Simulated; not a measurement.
# PrSi2Os2B, r2SCAN: a self-consistent calculation at fixed positions

Program: an electronic-structure code (development build), plane waves with its own PAW datasets. The cell is a crystal's, with a point defect. It was generated, and needn't be a real material.

## Input

Lengths are in Å, energies in eV and positions fractional. Keys for the starting density, mixing and convergence are left out.

```yaml
crystal:
  lattice:
    - [-0.005546, 4.304239, -0.077393]
    - [4.237692, -0.005546, -0.051621]
    - [2.177389, 2.241274, -5.072716]
  atoms:
    - { symbol: Pr, position: [0.006256, 0.002309, 0.999772] }
    - { symbol: Si, position: [0.366235, 0.375814, 0.261718] }
    - { symbol: Si, position: [0.625702, 0.630751, 0.739617] }
    - { symbol: Os, position: [0.748056, 0.253447, 0.494172] }
    - { symbol: Os, position: [0.249699, 0.748116, 0.499505] }
    - { symbol: B, position: [0.716574, 0.470129, 0.022415] }
kpoints:
  mp_grid: { grid: [5, 5, 4], shift: [0.5, 0.0, 0.5] }
magnetization:
  spin_polarized: false
scf:
  occupations: { method: cold, width: 0.1243 }
  lower_state_search: standard
hamiltonian:
  pseudopotentials: { kind: paw }
  xc: r2scan
basis:
  ecutwfc: 500
```

## Result

- Free energy: -31175.6688 eV per cell, -5195.9448 eV per atom (its zero depends on the PAW datasets)
- Energy extrapolated to zero smearing: -31175.6718 eV per cell
- Valence electrons: 56
- k-points at the start of the run: 50
- Spin: not polarised

Electrons near each atom are the smooth valence density's integral over a sphere (radii in Å: Pr 1.40, Si 1.40, Os 1.40, B 1.15). The spheres may overlap, only waves up to 11 Å⁻¹ are summed, and the values aren't ionic charges.

| Atom | Electrons |
|---|---|
| Pr 1 | 10.51 |
| Si 2 | 4.73 |
| Si 3 | 4.29 |
| Os 4 | 15.02 |
| Os 5 | 15.01 |
| B 6 | 3.69 |

Long-wave Fourier components of the smooth valence density, as its integral over the cell times exp(-iG·r), in electrons:

| h k l | d, Å | Re | Im |
|---|---|---|---|
| 0 0 1 | 5.005 | -14.7 | -0.84 |
| 1 0 1 | 4.006 | 5.45 | 1.87 |
| 0 1 1 | 3.936 | 3.12 | -0.14 |
| 1 0 0 | 3.901 | 4.45 | 1.73 |
| 0 1 0 | 3.868 | 2.61 | -0.46 |
| 1 -1 0 | 3.024 | -10.5 | -1.79 |
| 1 1 1 | 3.014 | -10.1 | -2.21 |
| 1 0 2 | 2.684 | 5.39 | 1.30 |
| 0 1 2 | 2.653 | 4.66 | 0.05 |
| 1 1 2 | 2.632 | 20.2 | -0.86 |
| 1 -1 1 | 2.597 | 19.5 | -0.89 |
| 1 0 -1 | 2.591 | 4.78 | 1.11 |
| 0 1 -1 | 2.591 | 4.67 | -0.57 |
| 1 -1 -1 | 2.579 | 19.7 | -1.39 |

This state isn't known to be the ground state.
